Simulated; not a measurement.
# CuCoP2O7, r2SCAN: a self-consistent calculation at fixed positions

Program: an electronic-structure code (development build), plane waves with its own PAW datasets. The cell is strained, with displaced atoms. It was generated, and needn't be a real material.

## Input

Lengths are in Å, energies in eV and positions fractional. Keys for the starting density, mixing and convergence are left out.

```yaml
crystal:
  lattice:
    - [1.758434, -4.255335, 0.003561]
    - [2.666, 2.116068, 4.193298]
    - [-2.637364, -2.120501, 4.192535]
  atoms:
    - { symbol: Cu, position: [0.692639, 0.941147, 0.523842] }
    - { symbol: Co, position: [0.735839, 0.311413, 0.936922] }
    - { symbol: P, position: [0.277358, 0.422995, 0.425321] }
    - { symbol: P, position: [0.159039, 0.802709, 0.017124] }
    - { symbol: O, position: [0.04381, 0.230812, 0.595044] }
    - { symbol: O, position: [0.490383, 0.266811, 0.26182] }
    - { symbol: O, position: [0.506271, 0.549322, 0.592543] }
    - { symbol: O, position: [0.212292, 0.550801, 0.144025] }
    - { symbol: O, position: [0.439781, 0.986126, 0.849041] }
    - { symbol: O, position: [0.948539, 0.652248, 0.870587] }
    - { symbol: O, position: [0.932824, 0.954699, 0.162743] }
kpoints:
  mp_grid: { grid: [4, 4, 4], shift: [0.5, 0.5, 0.0] }
magnetization:
  spin_polarized: false
scf:
  occupations: { method: fermi_dirac }
  lower_state_search: "off"
hamiltonian:
  pseudopotentials: { kind: paw }
  xc: r2scan
basis:
  ecutwfc: 500
```

## Result

- Free energy: -17257.8422 eV per cell, -1568.8947 eV per atom (its zero depends on the PAW datasets)
- Energy extrapolated to zero smearing: -17257.7423 eV per cell
- Valence electrons: 88
- k-points at the start of the run: 32
- Spin: not polarised

Electrons near each atom are the smooth valence density's integral over a sphere (radii in Å: Cu 1.40, Co 1.39, P 1.39, O 0.95). The spheres may overlap, only waves up to 11 Å⁻¹ are summed, and the values aren't ionic charges.

| Atom | Electrons |
|---|---|
| Cu 1 | 18.40 |
| Co 2 | 16.58 |
| P 3 | 9.04 |
| P 4 | 9.67 |
| O 5 | 6.05 |
| O 6 | 5.83 |
| O 7 | 5.74 |
| O 8 | 6.13 |
| O 9 | 5.95 |
| O 10 | 5.91 |
| O 11 | 5.78 |

Long-wave Fourier components of the smooth valence density, as its integral over the cell times exp(-iG·r), in electrons:

| h k l | d, Å | Re | Im |
|---|---|---|---|
| 0 1 0 | 5.155 | 5.75 | -7.19 |
| 0 0 1 | 5.139 | 0.96 | 6.66 |
| 1 0 0 | 4.422 | -5.40 | 20.0 |
| 0 1 1 | 4.193 | -13.1 | -5.18 |
| 1 0 1 | 3.793 | 0.35 | -4.28 |
| 1 -1 0 | 3.790 | -8.13 | 9.10 |
| 0 1 -1 | 3.260 | -12.4 | -7.04 |
| 1 -1 1 | 3.063 | -19.3 | -35.8 |
| 1 1 1 | 3.048 | 30.7 | -9.66 |
| 1 1 0 | 3.044 | 2.94 | 15.5 |
| 1 -1 -1 | 3.038 | -20.5 | -18.7 |
| 1 0 -1 | 3.036 | 17.7 | -1.47 |
| 0 2 0 | 2.578 | 6.04 | 12.8 |
| 0 2 1 | 2.572 | -12.0 | -3.24 |

This state isn't known to be the ground state.
